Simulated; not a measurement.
# F6NiLi, r2SCAN +U: a self-consistent calculation at fixed positions

Program: an electronic-structure code (development build), plane waves with its own PAW datasets. The cell is a known structure type with other elements put in, at an estimated volume. It was generated, and needn't be a real material.

## Input

Lengths are in Å, energies in eV and positions fractional. Keys for the starting density, mixing and convergence are left out.

```yaml
crystal:
  lattice:
    - [0.0, 3.88269029, 3.88269029]
    - [3.88269029, 0.0, 3.88269029]
    - [3.88269029, 3.88269029, 0.0]
  atoms:
    - { symbol: F, position: [0.788, 0.212, 0.212] }
    - { symbol: F, position: [0.212, 0.788, 0.212] }
    - { symbol: F, position: [0.212, 0.788, 0.788] }
    - { symbol: F, position: [0.788, 0.212, 0.788] }
    - { symbol: F, position: [0.212, 0.212, 0.788] }
    - { symbol: F, position: [0.788, 0.788, 0.212] }
    - { symbol: Ni, position: [0.0, 0.0, 0.0] }
    - { symbol: Li, position: [0.5, 0.5, 0.5] }
kpoints:
  mp_grid: { grid: [4, 4, 4], shift: [0.0, 0.0, 0.0] }
magnetization:
  spin_polarized: true
scf:
  occupations: { method: fermi_dirac }
hamiltonian:
  pseudopotentials: { kind: paw }
  xc: r2scan
  hubbard: { projectors: atomic, sites: [{ species: Ni, l: d, u_eff: 3.4 }] }
basis:
  ecutwfc: 500
```

## Result

- Free energy: -10902.4864 eV per cell, -1362.8108 eV per atom (its zero depends on the PAW datasets)
- Energy extrapolated to zero smearing: -10902.3584 eV per cell
- Valence electrons: 63
- k-points at the start of the run: 8
- Spin: collinear
- Total spin moment of the cell: about 0.9 μB

Electrons near each atom are the smooth valence density's integral over a sphere (radii in Å: F 0.96, Ni 1.38, Li 1.40). The spheres may overlap, only waves up to 11 Å⁻¹ are summed, and the values aren't ionic charges. The spin moments are the program's own, from other spheres that don't overlap.

| Atom | Electrons | Spin moment, μB |
|---|---|---|
| F 1 | 6.76 | 0.11 |
| F 2 | 6.76 | 0.11 |
| F 3 | 6.76 | 0.11 |
| F 4 | 6.76 | 0.11 |
| F 5 | 6.76 | 0.11 |
| F 6 | 6.76 | 0.11 |
| Ni 7 | 22.70 | 0.21 |
| Li 8 | 2.47 | 0.00 |

Eigenvalues of the Hubbard occupation matrices (spin up; spin down):

- Ni 7 3d: 0.61 0.61 0.99 0.99 0.99; 0.61 0.61 0.95 0.95 0.95

Long-wave Fourier components of the smooth valence density, as its integral over the cell times exp(-iG·r), in electrons:

| h k l | d, Å | Re | Im |
|---|---|---|---|
| 0 0 1 | 4.483 | 22.0 | 0.00 |
| 0 1 0 | 4.483 | 22.0 | 0.00 |
| 1 0 0 | 4.483 | 22.0 | 0.00 |
| 1 1 1 | 4.483 | 22.0 | 0.00 |
| 0 1 1 | 3.883 | 29.9 | 0.00 |
| 1 0 1 | 3.883 | 29.9 | 0.00 |
| 1 1 0 | 3.883 | 29.9 | 0.00 |
| 0 1 -1 | 2.745 | 6.26 | 0.00 |
| 1 0 -1 | 2.745 | 6.26 | 0.00 |
| 1 1 2 | 2.745 | 6.26 | 0.00 |
| 1 2 1 | 2.745 | 6.26 | 0.00 |
| 1 -1 0 | 2.745 | 6.26 | 0.00 |
| 2 1 1 | 2.745 | 6.26 | 0.00 |
| 1 1 -1 | 2.341 | 8.23 | 0.00 |

This state isn't known to be the ground state.
